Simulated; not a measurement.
# CeNi3, PBE: a self-consistent calculation at fixed positions

Program: an electronic-structure code (development build), plane waves with its own PAW datasets. The cell is a slab in vacuum. It was generated, and needn't be a real material.

## Input

Lengths are in Å, energies in eV and positions fractional. Keys for the starting density, mixing and convergence are left out.

```yaml
crystal:
  lattice:
    - [3.919271, 0.0, 0.0]
    - [0.003332, 4.033699, 0.0]
    - [0.0, 0.0, 16.449167]
  atoms:
    - { symbol: Ce, position: [0.021091, 0.013205, 0.174917] }
    - { symbol: Ni, position: [0.513114, 0.519307, 0.177918] }
    - { symbol: Ni, position: [0.995904, 0.518179, 0.04702] }
    - { symbol: Ni, position: [0.500769, 0.044093, 0.061222] }
kpoints:
  mp_grid: { grid: [5, 5, 1], shift: [0.5, 0.0, 0.0] }
magnetization:
  spin_polarized: false
scf:
  occupations: { method: fermi_dirac }
  lower_state_search: "off"
hamiltonian:
  pseudopotentials: { kind: paw }
  xc: pbe
basis:
  ecutwfc: 420
```

## Result

- Free energy: -24092.3982 eV per cell, -6023.0995 eV per atom (its zero depends on the PAW datasets)
- Energy extrapolated to zero smearing: -24092.3105 eV per cell
- Valence electrons: 66
- k-points at the start of the run: 13
- Spin: not polarised

Electrons near each atom are the smooth valence density's integral over a sphere (radii in Å: Ce 1.40, Ni 1.38). The spheres may overlap, only waves up to 11 Å⁻¹ are summed, and the values aren't ionic charges.

| Atom | Electrons |
|---|---|
| Ce 1 | 9.43 |
| Ni 2 | 17.45 |
| Ni 3 | 17.14 |
| Ni 4 | 17.31 |

Long-wave Fourier components of the smooth valence density, as its integral over the cell times exp(-iG·r), in electrons:

| h k l | d, Å | Re | Im |
|---|---|---|---|
| 0 0 1 | 16.449 | 46.6 | -38.2 |
| 0 0 2 | 8.225 | 10.0 | -43.6 |
| 0 0 3 | 5.483 | -7.79 | -23.0 |
| 0 0 4 | 4.112 | 0.21 | -8.04 |
| 0 1 0 | 4.034 | -9.00 | -1.14 |
| 1 0 0 | 3.919 | -8.71 | 0.84 |
| 0 1 1 | 3.918 | -4.32 | 5.08 |
| 0 1 -1 | 3.918 | -4.56 | -8.36 |
| 1 0 1 | 3.812 | -2.71 | 9.76 |
| 1 0 -1 | 3.812 | -3.72 | -8.60 |
| 0 1 2 | 3.622 | 2.79 | 2.60 |
| 0 1 -2 | 3.622 | 4.54 | -7.24 |
| 1 0 2 | 3.538 | 7.89 | 8.79 |
| 1 0 -2 | 3.538 | 6.76 | -8.68 |

This state isn't known to be the ground state.
